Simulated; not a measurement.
# Sb, a composed functional: a self-consistent calculation at fixed positions

Program: an electronic-structure code (development build), plane waves with its own PAW datasets. The system is an isolated atom, molecule or cluster in a periodic box.

## Input

Lengths are in Å, energies in eV and positions fractional. Keys for the starting density, mixing and convergence are left out.

```yaml
crystal:
  lattice:
    - [11.118197, 0.0, 0.0]
    - [0.0, 9.921344, 0.0]
    - [0.0, 0.0, 11.517621]
  atoms:
    - { symbol: Sb, position: [0.332466, 0.990867, 0.353654] }
kpoints:
  mp_grid: { grid: [1, 1, 1], shift: [0.0, 0.0, 0.0] }
magnetization:
  spin_polarized: false
scf:
  occupations: { method: fermi_dirac }
  lower_state_search: "off"
hamiltonian:
  pseudopotentials: { kind: paw }
  xc: { exchange: slater, correlation: none }
basis:
  ecutwfc: 420
```

## Result

- Free energy: -6198.8059 eV per cell, -6198.8059 eV per atom (its zero depends on the PAW datasets)
- Energy extrapolated to zero smearing: -6198.5979 eV per cell
- Valence electrons: 15
- k-points at the start of the run: 1
- Spin: not polarised

Electrons near each atom are the smooth valence density's integral over a sphere (radii in Å: Sb 1.40). The spheres may overlap, only waves up to 11 Å⁻¹ are summed, and the values aren't ionic charges.

| Atom | Electrons |
|---|---|
| Sb 1 | 12.76 |

Long-wave Fourier components of the smooth valence density, as its integral over the cell times exp(-iG·r), in electrons:

| h k l | d, Å | Re | Im |
|---|---|---|---|
| 0 0 1 | 11.518 | -8.66 | -11.4 |
| 1 0 0 | 11.118 | -7.05 | -12.4 |
| 0 1 0 | 9.921 | 14.0 | 0.81 |
| 1 0 1 | 7.999 | -5.31 | 12.5 |
| 1 0 -1 | 7.999 | 13.5 | 1.81 |
| 0 1 1 | 7.517 | -7.52 | -11.1 |
| 0 1 -1 | 7.517 | -8.74 | 10.2 |
| 1 1 0 | 7.403 | -5.96 | -12.0 |
| 1 -1 0 | 7.403 | -7.29 | -11.2 |
| 1 1 1 | 6.227 | -5.68 | 11.5 |
| 1 1 -1 | 6.227 | 12.6 | 2.43 |
| 1 -1 1 | 6.227 | -4.33 | 12.1 |
| 1 -1 -1 | 6.227 | 12.8 | 0.97 |
| 0 0 2 | 5.759 | -3.32 | 12.1 |

This state isn't known to be the ground state.
